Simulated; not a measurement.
# BiF2, r2SCAN: a self-consistent calculation at fixed positions

Program: an electronic-structure code (development build), plane waves with its own PAW datasets. The cell is a known structure type with other elements put in, at an estimated volume. It was generated, and needn't be a real material.

## Input

Lengths are in Å, energies in eV and positions fractional. Keys for the starting density, mixing and convergence are left out.

```yaml
crystal:
  lattice:
    - [0.0, 3.019181, 3.019181]
    - [3.019181, 0.0, 3.019181]
    - [3.019181, 3.019181, 0.0]
  atoms:
    - { symbol: Bi, position: [0.0, 0.0, 0.0] }
    - { symbol: F, position: [0.25, 0.25, 0.25] }
    - { symbol: F, position: [0.75, 0.75, 0.75] }
kpoints:
  mp_grid: { grid: [5, 5, 5], shift: [0.0, 0.0, 0.0] }
magnetization:
  spin_polarized: false
scf:
  occupations: { method: fermi_dirac }
  lower_state_search: "off"
hamiltonian:
  pseudopotentials: { kind: paw }
  xc: r2scan
basis:
  ecutwfc: 500
```

## Result

- Free energy: -14030.0321 eV per cell, -4676.6774 eV per atom (its zero depends on the PAW datasets)
- Energy extrapolated to zero smearing: -14029.9944 eV per cell
- Valence electrons: 29
- k-points at the start of the run: 10
- Spin: not polarised

Electrons near each atom are the smooth valence density's integral over a sphere (radii in Å: Bi 1.40, F 0.96). The spheres may overlap, only waves up to 11 Å⁻¹ are summed, and the values aren't ionic charges.

| Atom | Electrons |
|---|---|
| Bi 1 | 12.40 |
| F 2 | 6.67 |
| F 3 | 6.67 |

Long-wave Fourier components of the smooth valence density, as its integral over the cell times exp(-iG·r), in electrons:

| h k l | d, Å | Re | Im |
|---|---|---|---|
| 1 1 1 | 3.486 | 8.95 | 0.00 |
| 0 0 1 | 3.486 | 8.95 | 0.00 |
| 0 1 0 | 3.486 | 8.95 | 0.00 |
| 1 0 0 | 3.486 | 8.95 | 0.00 |
| 0 1 1 | 3.019 | -3.17 | 0.00 |
| 1 0 1 | 3.019 | -3.17 | 0.00 |
| 1 1 0 | 3.019 | -3.17 | 0.00 |
| 1 2 1 | 2.135 | 13.6 | 0.00 |
| 2 1 1 | 2.135 | 13.6 | 0.00 |
| 0 1 -1 | 2.135 | 13.6 | 0.00 |
| 1 0 -1 | 2.135 | 13.6 | 0.00 |
| 1 1 2 | 2.135 | 13.6 | 0.00 |
| 1 -1 0 | 2.135 | 13.6 | 0.00 |
| 0 1 2 | 1.821 | 3.72 | 0.00 |

This state isn't known to be the ground state.
